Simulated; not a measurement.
# Ni2P2, PBE +U: a self-consistent calculation at fixed positions

Program: an electronic-structure code (development build), plane waves with its own PAW datasets. The cell is a known structure type with other elements put in, at an estimated volume. It was generated, and needn't be a real material.

## Input

Lengths are in Å, energies in eV and positions fractional. Keys for the starting density, mixing and convergence are left out.

```yaml
crystal:
  lattice:
    - [4.77885664, 2.38942832, 2.38942832]
    - [2.38942832, 4.77885664, 2.38942832]
    - [2.38942832, 2.38942832, 4.77885664]
  atoms:
    - { symbol: Ni, position: [0.0, 0.0, 0.0], spin: 2.0 }
    - { symbol: Ni, position: [0.5, 0.5, 0.5], spin: 2.0 }
    - { symbol: P, position: [0.25, 0.25, 0.25] }
    - { symbol: P, position: [0.75, 0.75, 0.75] }
kpoints:
  mp_grid: { grid: [6, 6, 6], shift: [0.0, 0.0, 0.0] }
magnetization:
  spin_polarized: true
scf:
  occupations: { method: fermi_dirac, width: 0.049 }
hamiltonian:
  pseudopotentials: { kind: paw }
  xc: pbe
  hubbard:
    sites: [{ species: Ni, l: d, u_eff: 3.2 }]
    projectors: all-electron-ortho-atomic
basis:
  ecutwfc: 420
```

## Result

- Free energy: -13188.2208 eV per cell, -3297.0552 eV per atom (its zero depends on the PAW datasets)
- Energy extrapolated to zero smearing: -13188.2088 eV per cell
- Valence electrons: 46
- k-points at the start of the run: 32
- Spin: collinear, with every site's spin moment under 0.01 μB

Electrons near each atom are the smooth valence density's integral over a sphere (radii in Å: Ni 1.38, P 1.39). The spheres may overlap, only waves up to 11 Å⁻¹ are summed, and the values aren't ionic charges.

| Atom | Electrons |
|---|---|
| Ni 1 | 17.88 |
| Ni 2 | 17.88 |
| P 3 | 4.58 |
| P 4 | 4.58 |

Long-wave Fourier components of the smooth valence density, as the integral over the cell of the density times exp(-iG·r), in electrons:

| h k l | d, Å | Re | Im |
|---|---|---|---|
| 0 1 1 | 2.759 | 23.3 | 0.00 |
| 1 0 1 | 2.759 | 23.3 | 0.00 |
| 1 1 0 | 2.759 | 23.3 | 0.00 |
| 2 2 2 | 2.759 | 23.3 | 0.00 |
| 1 1 2 | 2.389 | 25.6 | 0.00 |
| 1 2 1 | 2.389 | 25.6 | 0.00 |
| 2 1 1 | 2.389 | 25.6 | 0.00 |
| 0 1 -1 | 1.690 | 17.9 | 0.00 |
| 1 0 -1 | 1.690 | 17.9 | 0.00 |
| 1 -1 0 | 1.690 | 17.9 | 0.00 |
| 2 3 3 | 1.690 | 17.9 | 0.00 |
| 3 2 3 | 1.690 | 17.9 | 0.00 |
| 3 3 2 | 1.690 | 17.9 | 0.00 |
| 0 0 2 | 1.441 | 15.3 | 0.00 |

This state isn't known to be the ground state.
